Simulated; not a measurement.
# Ba4Mg8, r2SCAN: a self-consistent calculation at fixed positions

Program: an electronic-structure code (development build), plane waves with its own PAW datasets. The cell is strained, with displaced atoms. It was generated, and needn't be a real material.

## Input

Lengths are in Å, energies in eV and positions fractional. Keys for the starting density, mixing and convergence are left out.

```yaml
crystal:
  lattice:
    - [3.316278, 5.841606, 0.067062]
    - [-3.379154, 5.877907, 0.090276]
    - [-0.036898, 0.144392, 10.555151]
  atoms:
    - { symbol: Ba, position: [0.287423, 0.347042, 0.053456] }
    - { symbol: Ba, position: [0.667936, 0.647403, 0.583191] }
    - { symbol: Ba, position: [0.326104, 0.323636, 0.44859] }
    - { symbol: Ba, position: [0.686262, 0.63462, 0.924753] }
    - { symbol: Mg, position: [0.986624, 0.002509, 0.021868] }
    - { symbol: Mg, position: [0.976493, 0.023466, 0.50629] }
    - { symbol: Mg, position: [0.842513, 0.868515, 0.241893] }
    - { symbol: Mg, position: [0.142381, 0.677079, 0.762312] }
    - { symbol: Mg, position: [0.337171, 0.813681, 0.25326] }
    - { symbol: Mg, position: [0.215546, 0.112865, 0.724721] }
    - { symbol: Mg, position: [0.850464, 0.360102, 0.26041] }
    - { symbol: Mg, position: [0.658568, 0.154751, 0.733271] }
kpoints:
  mp_grid: { grid: [3, 3, 2], shift: [0.0, 0.0, 0.0] }
magnetization:
  spin_polarized: false
scf:
  occupations: { method: cold, width: 0.0127 }
  lower_state_search: "off"
hamiltonian:
  pseudopotentials: { kind: paw }
  xc: r2scan
basis:
  ecutwfc: 500
```

## Result

- Free energy: -39269.2907 eV per cell, -3272.4409 eV per atom (its zero depends on the PAW datasets)
- Energy extrapolated to zero smearing: -39269.2907 eV per cell
- Valence electrons: 120
- k-points at the start of the run: 10
- Spin: not polarised

Electrons near each atom are the smooth valence density's integral over a sphere (radii in Å: Ba 1.40, Mg 1.40). The spheres may overlap, only waves up to 11 Å⁻¹ are summed, and the values aren't ionic charges.

| Atom | Electrons |
|---|---|
| Ba 1 | 7.35 |
| Ba 2 | 7.38 |
| Ba 3 | 7.36 |
| Ba 4 | 7.36 |
| Mg 5 | 8.80 |
| Mg 6 | 8.81 |
| Mg 7 | 8.79 |
| Mg 8 | 8.80 |
| Mg 9 | 8.76 |
| Mg 10 | 8.84 |
| Mg 11 | 8.78 |
| Mg 12 | 8.81 |

Long-wave Fourier components of the smooth valence density, as its integral over the cell times exp(-iG·r), in electrons:

| h k l | d, Å | Re | Im |
|---|---|---|---|
| 0 0 1 | 10.552 | -2.05 | 1.68 |
| 1 1 0 | 5.858 | 11.1 | -0.14 |
| 0 1 0 | 5.840 | 13.1 | 0.13 |
| 1 0 0 | 5.786 | 14.6 | 0.49 |
| 0 0 2 | 5.276 | -16.4 | -6.17 |
| 1 1 1 | 5.181 | -6.68 | -0.67 |
| 0 1 1 | 5.152 | 1.62 | 5.49 |
| 1 0 1 | 5.090 | 7.73 | -5.46 |
| 0 1 -1 | 5.068 | -6.66 | 3.11 |
| 1 1 -1 | 5.064 | 5.63 | 5.17 |
| 1 0 -1 | 5.058 | -2.64 | 4.43 |
| 1 1 2 | 3.974 | 0.87 | -0.28 |
| 0 1 2 | 3.953 | -4.63 | -13.6 |
| 1 0 2 | 3.913 | 3.20 | -1.59 |

This state isn't known to be the ground state.
